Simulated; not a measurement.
# As4Nd2Ni4, r2SCAN: a self-consistent calculation at fixed positions

Program: an electronic-structure code (development build), plane waves with its own PAW datasets. The cell is strained, with displaced atoms. It was generated, and needn't be a real material.

## Input

Lengths are in Å, energies in eV and positions fractional. Keys for the starting density, mixing and convergence are left out.

```yaml
crystal:
  lattice:
    - [4.221659, -0.020149, 0.081021]
    - [-0.020149, 4.101654, 0.04126]
    - [0.197397, 0.100525, 10.278766]
  atoms:
    - { symbol: As, position: [0.758734, 0.247069, 0.497578] }
    - { symbol: As, position: [0.243314, 0.747881, 0.497496] }
    - { symbol: As, position: [0.235974, 0.247269, 0.873808] }
    - { symbol: As, position: [0.757352, 0.748873, 0.124897] }
    - { symbol: Nd, position: [0.268191, 0.245421, 0.244968] }
    - { symbol: Nd, position: [0.747359, 0.7458, 0.760187] }
    - { symbol: Ni, position: [0.745149, 0.246436, 0.997888] }
    - { symbol: Ni, position: [0.263783, 0.743976, 0.999786] }
    - { symbol: Ni, position: [0.242057, 0.233622, 0.627731] }
    - { symbol: Ni, position: [0.732193, 0.748459, 0.368767] }
kpoints:
  mp_grid: { grid: [4, 5, 2], shift: [0.5, 0.0, 0.5] }
magnetization:
  spin_polarized: false
scf:
  occupations: { method: fermi_dirac }
  lower_state_search: standard
hamiltonian:
  pseudopotentials: { kind: paw }
  xc: r2scan
basis:
  ecutwfc: 500
```

## Result

- Free energy: -57532.3827 eV per cell, -5753.2383 eV per atom (its zero depends on the PAW datasets)
- Energy extrapolated to zero smearing: -57531.9696 eV per cell
- Valence electrons: 160
- k-points at the start of the run: 20
- Spin: not polarised

Electrons near each atom are the smooth valence density's integral over a sphere (radii in Å: As 1.40, Nd 1.40, Ni 1.38). The spheres may overlap, only waves up to 11 Å⁻¹ are summed, and the values aren't ionic charges.

| Atom | Electrons |
|---|---|
| As 1 | 14.21 |
| As 2 | 14.22 |
| As 3 | 14.34 |
| As 4 | 14.33 |
| Nd 5 | 11.50 |
| Nd 6 | 11.49 |
| Ni 7 | 17.76 |
| Ni 8 | 17.73 |
| Ni 9 | 17.80 |
| Ni 10 | 17.85 |

Long-wave Fourier components of the smooth valence density, as its integral over the cell times exp(-iG·r), in electrons:

| h k l | d, Å | Re | Im |
|---|---|---|---|
| 0 0 1 | 10.271 | 3.75 | -0.39 |
| 0 0 2 | 5.136 | 35.4 | 1.91 |
| 1 0 0 | 4.219 | -1.21 | 0.06 |
| 0 1 0 | 4.101 | 1.41 | 0.08 |
| 1 0 1 | 3.957 | 20.0 | 3.72 |
| 1 0 -1 | 3.851 | -22.5 | -2.23 |
| 0 1 1 | 3.835 | 20.4 | 1.49 |
| 0 1 -1 | 3.783 | -22.8 | -0.44 |
| 0 0 3 | 3.424 | 11.5 | 0.28 |
| 1 0 2 | 3.324 | -8.42 | -2.23 |
| 0 1 2 | 3.236 | -8.36 | -1.78 |
| 1 0 -2 | 3.200 | 9.16 | 1.38 |
| 0 1 -2 | 3.174 | 7.89 | 0.95 |
| 1 -1 0 | 2.956 | 12.7 | 1.90 |

This state isn't known to be the ground state.
